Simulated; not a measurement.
# MgPd, a composed functional: a self-consistent calculation at fixed positions

Program: an electronic-structure code (development build), plane waves with its own PAW datasets. The cell is a known structure type with other elements put in, at an estimated volume. It was generated, and needn't be a real material.

## Input

Lengths are in Å, energies in eV and positions fractional. Keys for the starting density, mixing and convergence are left out.

```yaml
crystal:
  lattice:
    - [3.142802, 0.0, 0.0]
    - [0.0, 3.142802, 0.0]
    - [0.0, 0.0, 3.142802]
  atoms:
    - { symbol: Mg, position: [0.5, 0.5, 0.5] }
    - { symbol: Pd, position: [0.0, 0.0, 0.0] }
kpoints:
  mp_grid: { grid: [6, 6, 6], shift: [0.0, 0.0, 0.0] }
magnetization:
  spin_polarized: false
scf:
  occupations: { method: fermi_dirac, width: 0.0139 }
  lower_state_search: "off"
hamiltonian:
  pseudopotentials: { kind: paw }
  xc: { exchange: rpw86, correlation: pbe }
basis:
  ecutwfc: 420
```

## Result

- Free energy: -8952.8324 eV per cell, -4476.4162 eV per atom (its zero depends on the PAW datasets)
- Energy extrapolated to zero smearing: -8952.8315 eV per cell
- Valence electrons: 28
- k-points at the start of the run: 20
- Spin: not polarised

Electrons near each atom are the smooth valence density's integral over a sphere (radii in Å: Mg 1.40, Pd 1.40). The spheres may overlap, only waves up to 11 Å⁻¹ are summed, and the values aren't ionic charges.

| Atom | Electrons |
|---|---|
| Mg 1 | 9.29 |
| Pd 2 | 17.34 |

Long-wave Fourier components of the smooth valence density, as its integral over the cell times exp(-iG·r), in electrons:

| h k l | d, Å | Re | Im |
|---|---|---|---|
| 0 0 1 | 3.143 | 4.83 | 0.00 |
| 0 1 0 | 3.143 | 4.83 | 0.00 |
| 1 0 0 | 3.143 | 4.83 | 0.00 |
| 0 1 1 | 2.222 | 14.7 | 0.00 |
| 0 1 -1 | 2.222 | 14.7 | 0.00 |
| 1 0 1 | 2.222 | 14.7 | 0.00 |
| 1 0 -1 | 2.222 | 14.7 | 0.00 |
| 1 1 0 | 2.222 | 14.7 | 0.00 |
| 1 -1 0 | 2.222 | 14.7 | 0.00 |
| 1 1 1 | 1.815 | 0.92 | 0.00 |
| 1 1 -1 | 1.815 | 0.92 | 0.00 |
| 1 -1 1 | 1.815 | 0.92 | 0.00 |
| 1 -1 -1 | 1.815 | 0.92 | 0.00 |
| 0 0 2 | 1.571 | 9.52 | 0.00 |

This state isn't known to be the ground state.
